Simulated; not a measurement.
# Ag2P2Y2, PBE: a self-consistent calculation at fixed positions

Program: an electronic-structure code (development build), plane waves with its own PAW datasets. The cell is a known structure type with other elements put in, at an estimated volume. It was generated, and needn't be a real material.

## Input

Lengths are in Å, energies in eV and positions fractional. Keys for the starting density, mixing and convergence are left out.

```yaml
crystal:
  lattice:
    - [2.116774, 3.666358, 0.0]
    - [-2.116774, 3.666358, 0.0]
    - [0.0, 0.0, 7.761022]
  atoms:
    - { symbol: Ag, position: [0.3333, 0.3334, 0.75] }
    - { symbol: Ag, position: [0.6666, 0.6667, 0.25] }
    - { symbol: P, position: [0.3333, 0.3334, 0.25] }
    - { symbol: P, position: [0.6666, 0.6667, 0.75] }
    - { symbol: "Y", position: [0.0, 0.0, 0.0] }
    - { symbol: "Y", position: [0.0, 0.0, 0.5] }
kpoints:
  mp_grid: { grid: [5, 5, 3], shift: [0.0, 0.0, 0.0] }
magnetization:
  spin_polarized: false
scf:
  occupations: { method: fermi_dirac }
  lower_state_search: "off"
hamiltonian:
  pseudopotentials: { kind: paw }
  xc: pbe
basis:
  ecutwfc: 420
```

## Result

- Free energy: -24394.2617 eV per cell, -4065.7103 eV per atom (its zero depends on the PAW datasets)
- Energy extrapolated to zero smearing: -24394.2045 eV per cell
- Valence electrons: 70
- k-points at the start of the run: 18
- Spin: not polarised

Electrons near each atom are the smooth valence density's integral over a sphere (radii in Å: Ag 1.40, P 1.39, Y 1.40). The spheres may overlap, only waves up to 11 Å⁻¹ are summed, and the values aren't ionic charges.

| Atom | Electrons |
|---|---|
| Ag 1 | 18.38 |
| Ag 2 | 18.38 |
| P 3 | 4.68 |
| P 4 | 4.68 |
| Y 5 | 8.83 |
| Y 6 | 8.83 |

Long-wave Fourier components of the smooth valence density, as its integral over the cell times exp(-iG·r), in electrons:

| h k l | d, Å | Re | Im |
|---|---|---|---|
| 0 0 2 | 3.881 | -21.3 | 0.00 |
| 0 1 0 | 3.666 | -4.08 | 0.01 |
| 1 0 0 | 3.666 | -4.08 | -0.01 |
| 1 1 0 | 3.666 | -4.07 | 0.00 |
| 0 1 1 | 3.315 | 19.6 | -0.01 |
| 0 1 -1 | 3.315 | -19.6 | 0.01 |
| 1 0 1 | 3.315 | 19.6 | 0.01 |
| 1 0 -1 | 3.315 | -19.6 | -0.01 |
| 1 1 1 | 3.315 | -19.6 | 0.00 |
| 1 1 -1 | 3.315 | 19.6 | 0.00 |
| 0 1 2 | 2.665 | 21.7 | 0.00 |
| 0 1 -2 | 2.665 | 21.7 | 0.00 |
| 1 0 2 | 2.665 | 21.7 | 0.00 |
| 1 0 -2 | 2.665 | 21.7 | 0.00 |

This state isn't known to be the ground state.
